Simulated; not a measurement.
# BaNa2NiO5, PBE +U: a self-consistent calculation at fixed positions

Program: an electronic-structure code (development build), plane waves with its own PAW datasets. The cell is a known structure type with other elements put in, then strained and with its atoms displaced. It was generated, and needn't be a real material.

## Input

Lengths are in Å, energies in eV and positions fractional. Keys for the starting density, mixing and convergence are left out.

```yaml
crystal:
  lattice:
    - [-0.074384, 5.557798, 0.032912]
    - [3.560824, -0.04819, 0.128591]
    - [1.547945, 2.722424, -5.505211]
  atoms:
    - { symbol: Ba, position: [0.99791, 0.023769, 0.01888] }
    - { symbol: Na, position: [0.708033, 0.186173, 0.600037] }
    - { symbol: Na, position: [0.289281, 0.825669, 0.403436] }
    - { symbol: Ni, position: [0.509986, 0.507923, 0.990777], spin: 2.0 }
    - { symbol: O, position: [0.129202, 0.352072, 0.314302] }
    - { symbol: O, position: [0.567765, 0.412584, 0.307065] }
    - { symbol: O, position: [0.908118, 0.614738, 0.685073] }
    - { symbol: O, position: [0.409993, 0.673762, 0.720814] }
    - { symbol: O, position: [0.492491, 0.021162, 0.988564] }
kpoints:
  mp_grid: { grid: [4, 5, 3], shift: [0.0, 0.5, 0.5] }
magnetization:
  spin_polarized: true
scf:
  occupations: { method: cold, width: 0.1158 }
hamiltonian:
  pseudopotentials: { kind: paw }
  xc: pbe
  hubbard:
    projectors: all-electron-ortho-atomic
    sites: [{ species: Ni, l: d, u_eff: 1.4 }]
basis:
  ecutwfc: 420
```

## Result

- Free energy: -17594.5161 eV per cell, -1954.9462 eV per atom (its zero depends on the PAW datasets)
- Energy extrapolated to zero smearing: -17594.5163 eV per cell
- Valence electrons: 76
- k-points at the start of the run: 31
- Spin: collinear
- Total spin moment of the cell: about -2.0 μB

Electrons near each atom are the smooth valence density's integral over a sphere (radii in Å: Ba 1.40, Na 1.40, Ni 1.38, O 0.95). The spheres may overlap, only waves up to 11 Å⁻¹ are summed, and the values aren't ionic charges. The spin moments are the program's own, from other spheres that don't overlap.

| Atom | Electrons | Spin moment, μB |
|---|---|---|
| Ba 1 | 7.41 | -0.01 |
| Na 2 | 8.78 | 0.00 |
| Na 3 | 8.89 | 0.00 |
| Ni 4 | 18.47 | 0.35 |
| O 5 | 5.45 | -0.53 |
| O 6 | 5.45 | -0.52 |
| O 7 | 5.44 | -0.43 |
| O 8 | 5.47 | -0.43 |
| O 9 | 5.73 | -0.28 |

Eigenvalues of the Hubbard occupation matrices (spin up; spin down):

- Ni 4 3d: 0.66 0.80 0.93 0.96 0.98; 0.44 0.52 0.99 1.00 1.00

Long-wave Fourier components of the smooth valence density, as its integral over the cell times exp(-iG·r), in electrons:

| h k l | d, Å | Re | Im |
|---|---|---|---|
| 0 0 1 | 5.575 | 8.16 | 0.94 |
| 1 0 0 | 4.999 | -20.1 | -0.88 |
| 1 0 1 | 4.947 | -22.5 | -0.22 |
| 0 1 0 | 3.457 | -11.9 | 0.29 |
| 0 1 1 | 3.318 | -11.3 | -0.33 |
| 1 0 -1 | 3.108 | -3.42 | 1.77 |
| 1 0 2 | 3.071 | 0.79 | -2.96 |
| 1 -1 0 | 3.031 | 0.92 | -0.17 |
| 1 1 1 | 2.957 | 1.63 | -1.14 |
| 0 0 2 | 2.788 | 11.2 | 2.54 |
| 2 0 1 | 2.778 | 16.6 | 1.12 |
| 1 -1 1 | 2.725 | 20.0 | -3.80 |
| 1 1 0 | 2.687 | 20.5 | -3.18 |
| 0 1 -1 | 2.665 | -2.26 | 0.21 |

This state isn't known to be the ground state.
